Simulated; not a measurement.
# Cu4CoSb2S7, a composed functional: a self-consistent calculation at fixed positions

Program: an electronic-structure code (development build), plane waves with its own PAW datasets. The cell is a known structure type with other elements put in, at an estimated volume. It was generated, and needn't be a real material.

## Input

Lengths are in Å, energies in eV and positions fractional. Keys for the starting density, mixing and convergence are left out.

```yaml
crystal:
  lattice:
    - [0.0, 5.478154, 0.0]
    - [6.015846, -2.739077, 0.0]
    - [1.288113, 0.0, -8.449443]
  atoms:
    - { symbol: Cu, position: [0.84813, 0.28606, 0.06588] }
    - { symbol: Cu, position: [0.56207, 0.71394, 0.93412] }
    - { symbol: Cu, position: [0.42234, 0.42308, 0.35857] }
    - { symbol: Cu, position: [0.99926, 0.57692, 0.64143] }
    - { symbol: Co, position: [0.7206, 0.0, 0.5] }
    - { symbol: Sb, position: [0.15463, 0.85406, 0.21791] }
    - { symbol: Sb, position: [0.30057, 0.14594, 0.78209] }
    - { symbol: S, position: [0.9762, 0.0, 0.0] }
    - { symbol: S, position: [0.52938, 0.13796, 0.2833] }
    - { symbol: S, position: [0.39142, 0.86204, 0.7167] }
    - { symbol: S, position: [0.23755, 0.5685, 0.148] }
    - { symbol: S, position: [0.66905, 0.4315, 0.852] }
    - { symbol: S, position: [0.82562, 0.71484, 0.4197] }
    - { symbol: S, position: [0.11078, 0.28516, 0.5803] }
kpoints:
  mp_grid: { grid: [4, 3, 2], shift: [0.5, 0.5, 0.0] }
magnetization:
  spin_polarized: false
scf:
  occupations: { method: fermi_dirac }
  lower_state_search: "off"
hamiltonian:
  pseudopotentials: { kind: paw }
  xc: { exchange: { b88: 0.28, rpbe: 0.72 }, correlation: lyp }
basis:
  ecutwfc: 420
```

## Result

- Free energy: -50990.1171 eV per cell, -3642.1512 eV per atom (its zero depends on the PAW datasets)
- Energy extrapolated to zero smearing: -50989.9863 eV per cell
- Valence electrons: 165
- k-points at the start of the run: 12
- Spin: not polarised

Electrons near each atom are the smooth valence density's integral over a sphere (radii in Å: Cu 1.40, Co 1.39, Sb 1.40, S 1.32). The spheres may overlap, only waves up to 11 Å⁻¹ are summed, and the values aren't ionic charges.

| Atom | Electrons |
|---|---|
| Cu 1 | 18.61 |
| Cu 2 | 18.61 |
| Cu 3 | 18.61 |
| Cu 4 | 18.61 |
| Co 5 | 16.51 |
| Sb 6 | 13.54 |
| Sb 7 | 13.54 |
| S 8 | 5.57 |
| S 9 | 5.55 |
| S 10 | 5.55 |
| S 11 | 5.56 |
| S 12 | 5.56 |
| S 13 | 5.52 |
| S 14 | 5.52 |

Long-wave Fourier components of the smooth valence density, as its integral over the cell times exp(-iG·r), in electrons:

| h k l | d, Å | Re | Im |
|---|---|---|---|
| 0 0 1 | 8.449 | -0.28 | 0.00 |
| 0 1 0 | 5.947 | -7.92 | 0.00 |
| 0 1 1 | 5.250 | -6.65 | 0.00 |
| 1 0 0 | 4.976 | -3.54 | 5.49 |
| 1 -1 0 | 4.976 | -3.54 | 5.49 |
| 0 1 -1 | 4.551 | 6.81 | 0.00 |
| 1 0 1 | 4.411 | -4.82 | 8.66 |
| 1 -1 -1 | 4.411 | -4.82 | 8.66 |
| 0 0 2 | 4.225 | 8.35 | 0.00 |
| 1 0 -1 | 4.174 | -1.44 | 0.22 |
| 1 -1 1 | 4.174 | -1.44 | 0.22 |
| 0 1 2 | 3.719 | 0.92 | 0.00 |
| 1 0 2 | 3.326 | 3.67 | -6.43 |
| 1 -1 -2 | 3.326 | 3.67 | -6.43 |

This state isn't known to be the ground state.
